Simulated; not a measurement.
# RhCaO2, a composed functional: a self-consistent calculation at fixed positions

Program: an electronic-structure code (development build), plane waves with its own PAW datasets. The cell is a known structure type with other elements put in, then strained and with its atoms displaced. It was generated, and needn't be a real material.

## Input

Lengths are in Å, energies in eV and positions fractional. Keys for the starting density, mixing and convergence are left out.

```yaml
crystal:
  lattice:
    - [3.340768, -0.035127, -0.034147]
    - [-1.700805, 2.881983, -0.016981]
    - [-1.734422, 0.910303, 5.211165]
  atoms:
    - { symbol: Rh, position: [0.073437, 0.050257, 0.002599], spin: 1.0 }
    - { symbol: Ca, position: [0.450853, 0.435097, 0.494044] }
    - { symbol: O, position: [0.309081, 0.765858, 0.766451] }
    - { symbol: O, position: [0.719828, 0.266391, 0.257819] }
kpoints:
  mp_grid: { grid: [6, 6, 4], shift: [0, 0, 0] }
magnetization:
  spin_polarized: true
scf:
  occupations: { method: fermi_dirac }
hamiltonian:
  pseudopotentials: { kind: paw }
  xc: { exchange: pbesol, correlation: pbesol, exx: { coeff: 0.169 } }
basis:
  ecutwfc: 420
```

## Result

- Free energy: -9275.7287 eV per cell, -2318.9322 eV per atom (its zero depends on the PAW datasets)
- Energy extrapolated to zero smearing: -9275.7287 eV per cell
- Valence electrons: 39
- k-points at the start of the run: 76
- Spin: collinear
- Total spin moment of the cell: about 1.0 μB

Electrons near each atom are the smooth valence density's integral over a sphere (radii in Å: Rh 1.40, Ca 1.40, O 0.95). The spheres may overlap, only waves up to 11 Å⁻¹ are summed, and the values aren't ionic charges. The spin moments are the program's own, from other spheres that don't overlap.

| Atom | Electrons | Spin moment, μB |
|---|---|---|
| Rh 1 | 16.00 | 0.66 |
| Ca 2 | 8.83 | 0.01 |
| O 3 | 5.62 | 0.12 |
| O 4 | 5.67 | 0.07 |

Long-wave Fourier components of the smooth valence density, as its integral over the cell times exp(-iG·r), in electrons:

| h k l | d, Å | Re | Im |
|---|---|---|---|
| 0 0 1 | 5.204 | 6.71 | -0.56 |
| 1 -1 -1 | 2.866 | 6.93 | -0.39 |
| 0 1 0 | 2.829 | 4.68 | -5.32 |
| 1 0 0 | 2.797 | 1.57 | -5.88 |
| 1 -1 0 | 2.723 | 6.80 | -2.02 |
| 1 0 -1 | 2.710 | 5.70 | -2.69 |
| 0 1 1 | 2.667 | 5.57 | 0.52 |
| 0 0 2 | 2.602 | 6.32 | 1.29 |
| 1 -1 -2 | 2.341 | 19.5 | -0.54 |
| 0 1 -1 | 2.336 | 19.3 | -1.05 |
| 1 0 1 | 2.274 | 17.9 | -3.39 |
| 1 0 -2 | 2.140 | 4.42 | -3.92 |
| 1 -1 1 | 2.123 | 1.53 | -0.82 |
| 0 1 2 | 2.085 | 3.12 | -4.14 |

This state isn't known to be the ground state.
